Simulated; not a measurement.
# VNaO2, RPBE with spin-orbit coupling: a self-consistent calculation at fixed positions

Program: an electronic-structure code (development build), plane waves with its own PAW datasets. The cell is a known structure type with other elements put in, at an estimated volume. It was generated, and needn't be a real material.

## Input

Lengths are in Å, energies in eV and positions fractional. Keys for the starting density, mixing and convergence are left out.

```yaml
crystal:
  lattice:
    - [1.529411, 2.649016, 0.0]
    - [-1.529411, 2.649016, 0.0]
    - [0.0, -1.766007, 5.571252]
  atoms:
    - { symbol: V, position: [0.5, 0.5, 0.5], spin: 2, spin_axis: [0.0, -0.30217, 0.95325] }
    - { symbol: Na, position: [0.0, 0.0, 0.0] }
    - { symbol: O, position: [0.235, 0.235, 0.705] }
    - { symbol: O, position: [0.765, 0.765, 0.295] }
kpoints:
  mp_grid: { grid: [7, 7, 3], shift: [0.5, 0.5, 0.0] }
magnetization:
  noncollinear: true
  spin_orbit: true
scf:
  occupations: { method: fermi_dirac }
hamiltonian:
  pseudopotentials: { kind: paw_fr }
  xc: rpbe
basis:
  ecutwfc: 420
```

## Result

- Free energy: -5547.5822 eV per cell, -1386.8956 eV per atom (its zero depends on the PAW datasets)
- Energy extrapolated to zero smearing: -5547.5356 eV per cell
- Valence electrons: 34
- k-points at the start of the run: 44
- Spin: spinor wavefunctions
- Total spin moment of the cell: about (0.0, -0.6, 1.9) μB

Electrons near each atom are the smooth valence density's integral over a sphere (radii in Å: V 1.40, Na 1.40, O 0.95). The spheres may overlap, only waves up to 11 Å⁻¹ are summed, and the values aren't ionic charges. The spin moments are the program's own, under a smooth weight round each atom that overlaps its neighbours', so an atom can show some of a neighbour's spin and they needn't add up to the total.

| Atom | Electrons | Spin moment (x, y, z), μB |
|---|---|---|
| V 1 | 12.39 | 0.00, -0.51, 1.60 |
| Na 2 | 8.44 | 0.00, 0.00, 0.01 |
| O 3 | 5.69 | 0.00, -0.05, 0.17 |
| O 4 | 5.69 | 0.00, -0.05, 0.17 |

Long-wave Fourier components of the smooth valence density, as its integral over the cell times exp(-iG·r), in electrons:

| h k l | d, Å | Re | Im |
|---|---|---|---|
| 0 0 1 | 5.571 | -6.21 | 0.00 |
| 0 0 2 | 2.786 | 6.98 | 0.00 |
| 0 1 0 | 2.616 | -0.41 | 0.00 |
| 1 0 0 | 2.616 | -0.41 | 0.00 |
| 1 1 -1 | 2.616 | -0.41 | 0.00 |
| 0 1 -1 | 2.525 | 5.65 | 0.00 |
| 1 0 -1 | 2.525 | 5.65 | 0.00 |
| 1 1 0 | 2.525 | 5.65 | 0.00 |
| 0 1 1 | 2.237 | 18.8 | 0.00 |
| 1 0 1 | 2.237 | 18.8 | 0.00 |
| 1 1 -2 | 2.237 | 18.8 | 0.00 |
| 1 1 1 | 2.076 | 2.33 | 0.00 |
| 0 1 -2 | 2.076 | 2.33 | 0.00 |
| 1 0 -2 | 2.076 | 2.33 | 0.00 |

This state isn't known to be the ground state.
